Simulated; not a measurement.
# Cl8Li6Co, PBE: a self-consistent calculation at fixed positions

Program: an electronic-structure code (development build), plane waves with its own PAW datasets. The cell matches entry 1530129 of the Crystallography Open Database, at 0.985 times its volume per atom.

## Input

Lengths are in Å, energies in eV and positions fractional. Keys for the starting density, mixing and convergence are left out.

```yaml
crystal:
  lattice:
    - [0.0, 5.103898, 5.103898]
    - [5.103898, 0.0, 5.103898]
    - [5.103898, 5.103898, 0.0]
  atoms:
    - { symbol: Cl, position: [0.757, 0.243, 0.243] }
    - { symbol: Cl, position: [0.243, 0.757, 0.243] }
    - { symbol: Cl, position: [0.243, 0.757, 0.757] }
    - { symbol: Cl, position: [0.757, 0.243, 0.757] }
    - { symbol: Cl, position: [0.243, 0.243, 0.757] }
    - { symbol: Cl, position: [0.757, 0.757, 0.243] }
    - { symbol: Cl, position: [0.25, 0.25, 0.25] }
    - { symbol: Cl, position: [0.75, 0.75, 0.75] }
    - { symbol: Li, position: [0.5, 0.0, 0.0] }
    - { symbol: Li, position: [0.5, 0.0, 0.5] }
    - { symbol: Li, position: [0.0, 0.5, 0.5] }
    - { symbol: Li, position: [0.0, 0.5, 0.0] }
    - { symbol: Li, position: [0.5, 0.5, 0.0] }
    - { symbol: Li, position: [0.0, 0.0, 0.5] }
    - { symbol: Co, position: [0.0, 0.0, 0.0] }
kpoints:
  mp_grid: { grid: [3, 3, 3], shift: [0.0, 0.0, 0.0] }
magnetization:
  spin_polarized: false
scf:
  occupations: { method: methfessel_paxton, width: 0.0194 }
  lower_state_search: "off"
hamiltonian:
  pseudopotentials: { kind: paw }
  xc: pbe
basis:
  ecutwfc: 420
```

## Result

- Free energy: -15012.8897 eV per cell, -1000.8593 eV per atom (its zero depends on the PAW datasets)
- Energy extrapolated to zero smearing: -15012.8892 eV per cell
- Valence electrons: 91
- k-points at the start of the run: 4
- Spin: not polarised

Electrons near each atom are the smooth valence density's integral over a sphere (radii in Å: Cl 1.28, Li 1.40, Co 1.39). The spheres may overlap, only waves up to 11 Å⁻¹ are summed, and the values aren't ionic charges.

| Atom | Electrons |
|---|---|
| Cl 1 | 6.24 |
| Cl 2 | 6.24 |
| Cl 3 | 6.24 |
| Cl 4 | 6.24 |
| Cl 5 | 6.24 |
| Cl 6 | 6.24 |
| Cl 7 | 6.27 |
| Cl 8 | 6.27 |
| Li 9 | 2.66 |
| Li 10 | 2.66 |
| Li 11 | 2.66 |
| Li 12 | 2.66 |
| Li 13 | 2.66 |
| Li 14 | 2.66 |
| Co 15 | 16.22 |

Long-wave Fourier components of the smooth valence density, as its integral over the cell times exp(-iG·r), in electrons:

| h k l | d, Å | Re | Im |
|---|---|---|---|
| 0 0 1 | 5.894 | 17.0 | 0.00 |
| 0 1 0 | 5.894 | 17.0 | 0.00 |
| 1 0 0 | 5.894 | 17.0 | 0.00 |
| 1 1 1 | 5.894 | 17.0 | 0.00 |
| 0 1 1 | 5.104 | 10.4 | 0.00 |
| 1 0 1 | 5.104 | 10.4 | 0.00 |
| 1 1 0 | 5.104 | 10.4 | 0.00 |
| 0 1 -1 | 3.609 | 9.70 | 0.00 |
| 1 0 -1 | 3.609 | 9.70 | 0.00 |
| 1 1 2 | 3.609 | 9.70 | 0.00 |
| 1 2 1 | 3.609 | 9.70 | 0.00 |
| 1 -1 0 | 3.609 | 9.70 | 0.00 |
| 2 1 1 | 3.609 | 9.70 | 0.00 |
| 0 1 2 | 3.078 | 12.3 | 0.00 |

This state isn't known to be the ground state.
